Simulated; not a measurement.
# Ga3Ti, PBE: a self-consistent calculation at fixed positions

Program: an electronic-structure code (development build), plane waves with its own PAW datasets. The cell is disordered. It was generated, and needn't be a real material.

## Input

Lengths are in Å, energies in eV and positions fractional. Keys for the starting density, mixing and convergence are left out.

```yaml
crystal:
  lattice:
    - [3.169204, 0.283145, -0.678397]
    - [-0.349632, 4.005633, -0.212942]
    - [-0.447114, 0.460181, 5.102852]
  atoms:
    - { symbol: Ga, position: [0.836627, 0.06828, 0.59924] }
    - { symbol: Ga, position: [0.3004, 0.639909, 0.503103] }
    - { symbol: Ga, position: [0.145645, 0.160193, 0.222428] }
    - { symbol: Ti, position: [0.557316, 0.653114, 0.043596] }
kpoints:
  mp_grid: { grid: [6, 5, 4], shift: [0.5, 0.5, 0.0] }
magnetization:
  spin_polarized: false
scf:
  occupations: { method: fermi_dirac }
  lower_state_search: "off"
hamiltonian:
  pseudopotentials: { kind: paw }
  xc: pbe
basis:
  ecutwfc: 420
```

## Result

- Free energy: -13847.8724 eV per cell, -3461.9681 eV per atom (its zero depends on the PAW datasets)
- Energy extrapolated to zero smearing: -13847.8157 eV per cell
- Valence electrons: 51
- k-points at the start of the run: 60
- Spin: not polarised

Electrons near each atom are the smooth valence density's integral over a sphere (radii in Å: Ga 1.40, Ti 1.40). The spheres may overlap, only waves up to 11 Å⁻¹ are summed, and the values aren't ionic charges.

| Atom | Electrons |
|---|---|
| Ga 1 | 12.22 |
| Ga 2 | 12.46 |
| Ga 3 | 12.46 |
| Ti 4 | 10.85 |

Long-wave Fourier components of the smooth valence density, as its integral over the cell times exp(-iG·r), in electrons:

| h k l | d, Å | Re | Im |
|---|---|---|---|
| 0 0 1 | 4.925 | -8.86 | -6.87 |
| 0 1 0 | 4.021 | 3.30 | 2.18 |
| 0 1 1 | 3.194 | -8.28 | 1.66 |
| 1 0 0 | 3.119 | 0.56 | -5.64 |
| 1 0 -1 | 3.057 | 4.23 | 4.53 |
| 0 1 -1 | 3.042 | -0.20 | -0.58 |
| 1 1 0 | 2.497 | 13.0 | -6.06 |
| 0 0 2 | 2.463 | 8.13 | -13.9 |
| 1 -1 -1 | 2.439 | 12.8 | -1.09 |
| 1 -1 0 | 2.433 | 9.55 | 18.9 |
| 1 1 -1 | 2.428 | -0.22 | -19.7 |
| 1 0 1 | 2.350 | -14.5 | 1.96 |
| 1 0 -2 | 2.273 | -14.7 | 4.72 |
| 0 1 2 | 2.148 | -11.2 | 8.25 |

This state isn't known to be the ground state.
